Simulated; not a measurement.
# Pt2Br4, PBE: a self-consistent calculation at fixed positions

Program: an electronic-structure code (development build), plane waves with its own PAW datasets. The cell is a known structure type with other elements put in, at an estimated volume. It was generated, and needn't be a real material.

## Input

Lengths are in Å, energies in eV and positions fractional. Keys for the starting density, mixing and convergence are left out.

```yaml
crystal:
  lattice:
    - [3.95486, 0.0, 0.0]
    - [0.0, 3.46699, 0.0]
    - [0.0, 0.0, 11.41823]
  atoms:
    - { symbol: Pt, position: [0.0, 0.5, 0.0] }
    - { symbol: Pt, position: [0.5, 0.0, 0.5] }
    - { symbol: Br, position: [0.173, 0.0, 0.132] }
    - { symbol: Br, position: [0.327, 0.5, 0.632] }
    - { symbol: Br, position: [0.673, 0.5, 0.368] }
    - { symbol: Br, position: [0.827, 0.0, 0.868] }
kpoints:
  mp_grid: { grid: [5, 5, 2], shift: [0.0, 0.5, 0.5] }
magnetization:
  spin_polarized: false
scf:
  occupations: { method: fermi_dirac }
  lower_state_search: "off"
hamiltonian:
  pseudopotentials: { kind: paw }
  xc: pbe
basis:
  ecutwfc: 420
```

## Result

- Free energy: -36179.5461 eV per cell, -6029.9244 eV per atom (its zero depends on the PAW datasets)
- Energy extrapolated to zero smearing: -36179.5449 eV per cell
- Valence electrons: 64
- k-points at the start of the run: 9
- Spin: not polarised

Electrons near each atom are the smooth valence density's integral over a sphere (radii in Å: Pt 1.40, Br 1.40). The spheres may overlap, only waves up to 11 Å⁻¹ are summed, and the values aren't ionic charges.

| Atom | Electrons |
|---|---|
| Pt 1 | 17.17 |
| Pt 2 | 17.17 |
| Br 3 | 6.24 |
| Br 4 | 6.24 |
| Br 5 | 6.24 |
| Br 6 | 6.24 |

Long-wave Fourier components of the smooth valence density, as the integral over the cell of the density times exp(-iG·r), in electrons:

| h k l | d, Å | Re | Im |
|---|---|---|---|
| 0 0 2 | 5.709 | 29.1 | 0.00 |
| 1 0 1 | 3.737 | 30.3 | 0.00 |
| 1 0 -1 | 3.737 | 30.3 | 0.00 |
| 0 1 1 | 3.317 | -14.7 | 0.00 |
| 0 1 -1 | 3.317 | -14.7 | 0.00 |
| 1 0 2 | 3.251 | -11.0 | 0.00 |
| 1 0 -2 | 3.251 | 11.0 | 0.00 |
| 0 0 4 | 2.855 | 10.7 | 0.00 |
| 1 0 3 | 2.742 | 16.3 | 0.00 |
| 1 0 -3 | 2.742 | 16.3 | 0.00 |
| 1 1 0 | 2.607 | -14.9 | 0.00 |
| 1 -1 0 | 2.607 | -14.9 | 0.00 |
| 0 1 3 | 2.563 | -25.0 | 0.00 |
| 0 1 -3 | 2.563 | -25.0 | 0.00 |

This state isn't known to be the ground state.
